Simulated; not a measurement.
# Hg6Si2N7, r2SCAN: a self-consistent calculation at fixed positions

Program: an electronic-structure code (development build), plane waves with its own PAW datasets. The cell is a known structure type with other elements put in, at an estimated volume. It was generated, and needn't be a real material.

## Input

Lengths are in Å, energies in eV and positions fractional. Keys for the starting density, mixing and convergence are left out.

```yaml
crystal:
  lattice:
    - [5.944567, 3.882806, 0.0]
    - [5.944567, -3.882806, 0.0]
    - [2.24338, 0.0, -5.628774]
  atoms:
    - { symbol: Hg, position: [0.114, 0.114, 0.951] }
    - { symbol: Hg, position: [0.886, 0.886, 0.049] }
    - { symbol: Hg, position: [0.3578, 0.8732, 0.4211] }
    - { symbol: Hg, position: [0.1268, 0.6422, 0.5789] }
    - { symbol: Hg, position: [0.6422, 0.1268, 0.5789] }
    - { symbol: Hg, position: [0.8732, 0.3578, 0.4211] }
    - { symbol: Si, position: [0.6491, 0.6491, 0.895] }
    - { symbol: Si, position: [0.3509, 0.3509, 0.105] }
    - { symbol: "N", position: [0.303, 0.303, 0.887] }
    - { symbol: "N", position: [0.697, 0.697, 0.113] }
    - { symbol: "N", position: [0.479, 0.143, 0.272] }
    - { symbol: "N", position: [0.857, 0.521, 0.728] }
    - { symbol: "N", position: [0.521, 0.857, 0.728] }
    - { symbol: "N", position: [0.143, 0.479, 0.272] }
    - { symbol: "N", position: [0.5, 0.5, 0.0] }
kpoints:
  mp_grid: { grid: [3, 3, 3], shift: [0.0, 0.0, 0.5] }
magnetization:
  spin_polarized: false
scf:
  occupations: { method: fermi_dirac }
  lower_state_search: "off"
hamiltonian:
  pseudopotentials: { kind: paw }
  xc: r2scan
basis:
  ecutwfc: 500
```

## Result

- Free energy: -86926.3852 eV per cell, -5795.0923 eV per atom (its zero depends on the PAW datasets)
- Energy extrapolated to zero smearing: -86926.2462 eV per cell
- Valence electrons: 163
- k-points at the start of the run: 10
- Spin: not polarised

Electrons near each atom are the smooth valence density's integral over a sphere (radii in Å: Hg 1.40, Si 1.40, N 1.02). The spheres may overlap, only waves up to 11 Å⁻¹ are summed, and the values aren't ionic charges.

| Atom | Electrons |
|---|---|
| Hg 1 | 18.62 |
| Hg 2 | 18.62 |
| Hg 3 | 18.58 |
| Hg 4 | 18.58 |
| Hg 5 | 18.58 |
| Hg 6 | 18.58 |
| Si 7 | 7.14 |
| Si 8 | 7.14 |
| N 9 | 4.88 |
| N 10 | 4.88 |
| N 11 | 4.85 |
| N 12 | 4.85 |
| N 13 | 4.85 |
| N 14 | 4.85 |
| N 15 | 5.04 |

Long-wave Fourier components of the smooth valence density, as its integral over the cell times exp(-iG·r), in electrons:

| h k l | d, Å | Re | Im |
|---|---|---|---|
| 1 0 0 | 6.353 | 14.7 | 0.00 |
| 0 1 0 | 6.353 | 14.7 | 0.00 |
| 0 0 1 | 5.629 | -14.5 | 0.00 |
| 1 1 0 | 5.522 | -4.06 | 0.00 |
| 1 1 1 | 4.967 | -12.8 | 0.00 |
| 1 0 1 | 4.744 | 13.8 | 0.00 |
| 0 1 1 | 4.744 | 13.8 | 0.00 |
| 1 -1 0 | 3.883 | -22.1 | 0.00 |
| 0 1 -1 | 3.828 | 11.2 | 0.00 |
| 1 0 -1 | 3.828 | 11.2 | 0.00 |
| 2 1 1 | 3.406 | -4.95 | 0.00 |
| 1 2 1 | 3.406 | -4.95 | 0.00 |
| 1 1 -1 | 3.368 | 6.62 | 0.00 |
| 2 1 0 | 3.326 | -4.35 | 0.00 |

This state isn't known to be the ground state.
